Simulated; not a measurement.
# GeMn4O8, PBE: a self-consistent calculation at fixed positions

Program: an electronic-structure code (development build), plane waves with its own PAW datasets. The cell is a known structure type with other elements put in, at an estimated volume. It was generated, and needn't be a real material.

## Input

Lengths are in Å, energies in eV and positions fractional. Keys for the starting density, mixing and convergence are left out.

```yaml
crystal:
  lattice:
    - [0.0, 2.84879477, 0.0]
    - [5.76821609, -1.42439739, 0.0]
    - [-0.64159985, 1.42439739, -7.30527601]
  atoms:
    - { symbol: Ge, position: [0.0, 0.0, 0.0] }
    - { symbol: Mn, position: [0.7576, 0.1556, 0.6404] }
    - { symbol: Mn, position: [0.2424, 0.8444, 0.3596] }
    - { symbol: Mn, position: [0.4621, 0.6433, 0.7191] }
    - { symbol: Mn, position: [0.5379, 0.3567, 0.2809] }
    - { symbol: O, position: [0.1627, 0.1071, 0.7817] }
    - { symbol: O, position: [0.8373, 0.8929, 0.2183] }
    - { symbol: O, position: [0.6446, 0.8274, 0.5382] }
    - { symbol: O, position: [0.3554, 0.1726, 0.4618] }
    - { symbol: O, position: [0.4403, 0.8068, 0.9262] }
    - { symbol: O, position: [0.5597, 0.1932, 0.0738] }
    - { symbol: O, position: [0.8912, 0.476, 0.6936] }
    - { symbol: O, position: [0.1088, 0.524, 0.3064] }
kpoints:
  mp_grid: { grid: [7, 3, 3], shift: [0.0, 0.5, 0.5] }
magnetization:
  spin_polarized: true
scf:
  occupations: { method: gaussian, width: 0.0235 }
hamiltonian:
  pseudopotentials: { kind: paw }
  xc: pbe
basis:
  ecutwfc: 420
```

## Result

- Free energy: -24426.1701 eV per cell, -1878.9362 eV per atom (its zero depends on the PAW datasets)
- Energy extrapolated to zero smearing: -24426.1697 eV per cell
- Valence electrons: 122
- k-points at the start of the run: 32
- Spin: collinear
- Total spin moment of the cell: about -3.9 μB

Electrons near each atom are the smooth valence density's integral over a sphere (radii in Å: Ge 1.40, Mn 1.40, O 0.95). The spheres may overlap, only waves up to 11 Å⁻¹ are summed, and the values aren't ionic charges. The spin moments are the program's own, from other spheres that don't overlap.

| Atom | Electrons | Spin moment, μB |
|---|---|---|
| Ge 1 | 15.39 | -0.01 |
| Mn 2 | 16.33 | 1.45 |
| Mn 3 | 16.33 | 1.45 |
| Mn 4 | 16.89 | -2.69 |
| Mn 5 | 16.89 | -2.69 |
| O 6 | 5.95 | 0.03 |
| O 7 | 5.95 | 0.03 |
| O 8 | 5.87 | -0.03 |
| O 9 | 5.87 | -0.03 |
| O 10 | 5.95 | -0.09 |
| O 11 | 5.95 | -0.09 |
| O 12 | 5.94 | -0.05 |
| O 13 | 5.94 | -0.05 |

Long-wave Fourier components of the smooth valence density, as its integral over the cell times exp(-iG·r), in electrons:

| h k l | d, Å | Re | Im |
|---|---|---|---|
| 0 0 1 | 7.305 | -12.7 | 0.00 |
| 0 1 0 | 5.746 | 17.4 | 0.00 |
| 0 1 -1 | 4.722 | 11.3 | 0.00 |
| 0 1 1 | 4.336 | 7.40 | 0.00 |
| 0 0 2 | 3.653 | -16.9 | 0.00 |
| 0 1 -2 | 3.212 | 38.7 | 0.00 |
| 0 1 2 | 2.967 | 12.4 | 0.00 |
| 0 2 0 | 2.873 | -4.07 | 0.00 |
| 0 2 -1 | 2.757 | -23.2 | 0.00 |
| 1 -1 1 | 2.727 | -11.0 | 0.00 |
| 1 0 0 | 2.727 | -11.0 | 0.00 |
| 0 2 1 | 2.597 | 43.6 | 0.00 |
| 0 0 3 | 2.435 | 32.0 | 0.00 |
| 1 -1 2 | 2.427 | 16.0 | 0.00 |

This state isn't known to be the ground state.
